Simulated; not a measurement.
# In4Cd2F8, PBE: a self-consistent calculation at fixed positions

Program: an electronic-structure code (development build), plane waves with its own PAW datasets. The cell is a slab in vacuum. It was generated, and needn't be a real material.

## Input

Lengths are in Å, energies in eV and positions fractional. Keys for the starting density, mixing and convergence are left out.

```yaml
crystal:
  lattice:
    - [6.362038, 0.0, 0.0]
    - [0.068605, -7.367292, 0.0]
    - [0.0, 0.0, 19.9900158]
  atoms:
    - { symbol: In, position: [0.059695, 0.444468, 0.37189028] }
    - { symbol: In, position: [0.380496, 0.95592, 0.52012257] }
    - { symbol: In, position: [0.529988, 0.18998, 0.37285339] }
    - { symbol: In, position: [0.886389, 0.681113, 0.5237218] }
    - { symbol: Cd, position: [0.030291, 0.926738, 0.36413572] }
    - { symbol: Cd, position: [0.382173, 0.432197, 0.52291436] }
    - { symbol: F, position: [0.052484, 0.940427, 0.48028349] }
    - { symbol: F, position: [0.37438, 0.42561, 0.6305911] }
    - { symbol: F, position: [0.529773, 0.695759, 0.48138445] }
    - { symbol: F, position: [0.870899, 0.185944, 0.63359765] }
    - { symbol: F, position: [0.053893, 0.446147, 0.47795497] }
    - { symbol: F, position: [0.368654, 0.933196, 0.62316195] }
    - { symbol: F, position: [0.537109, 0.19074, 0.48229317] }
    - { symbol: F, position: [0.887739, 0.692043, 0.63586428] }
kpoints:
  mp_grid: { grid: [3, 3, 1], shift: [0.0, 0.0, 0.0] }
magnetization:
  spin_polarized: false
scf:
  occupations: { method: fermi_dirac }
hamiltonian:
  pseudopotentials: { kind: paw }
  xc: pbe
basis:
  ecutwfc: 420
efield:
  axis: 3
  dipole_correction: true
```

## Result

- Free energy: -45359.4582 eV per cell, -3239.9613 eV per atom (its zero depends on the PAW datasets)
- Energy extrapolated to zero smearing: -45359.2642 eV per cell
- Valence electrons: 148
- k-points at the start of the run: 5
- Spin: not polarised

Electrons near each atom are the smooth valence density's integral over a sphere (radii in Å: In 1.40, Cd 1.40, F 0.96). The spheres may overlap, only waves up to 11 Å⁻¹ are summed, and the values aren't ionic charges.

| Atom | Electrons |
|---|---|
| In 1 | 11.32 |
| In 2 | 11.33 |
| In 3 | 11.30 |
| In 4 | 11.20 |
| Cd 5 | 18.58 |
| Cd 6 | 18.59 |
| F 7 | 6.65 |
| F 8 | 6.52 |
| F 9 | 6.64 |
| F 10 | 6.37 |
| F 11 | 6.70 |
| F 12 | 6.55 |
| F 13 | 6.71 |
| F 14 | 6.50 |

Long-wave Fourier components of the smooth valence density, as its integral over the cell times exp(-iG·r), in electrons:

| h k l | d, Å | Re | Im |
|---|---|---|---|
| 0 0 1 | 19.990 | -122 | -9.55 |
| 0 0 2 | 9.995 | 62.2 | 10.3 |
| 0 1 0 | 7.367 | -0.02 | -0.43 |
| 0 1 1 | 6.913 | -1.46 | -10.5 |
| 0 1 -1 | 6.913 | 8.20 | 8.04 |
| 0 0 3 | 6.663 | -8.37 | -1.62 |
| 1 0 0 | 6.362 | 4.39 | -19.8 |
| 1 0 1 | 6.062 | -0.64 | 3.79 |
| 1 0 -1 | 6.062 | 4.63 | 32.0 |
| 0 1 2 | 5.930 | -3.51 | 17.3 |
| 0 1 -2 | 5.930 | -18.0 | -7.27 |
| 1 0 2 | 5.367 | -13.8 | 6.26 |
| 1 0 -2 | 5.367 | -18.0 | -32.7 |
| 0 0 4 | 4.997 | -8.43 | -9.68 |

This state isn't known to be the ground state.
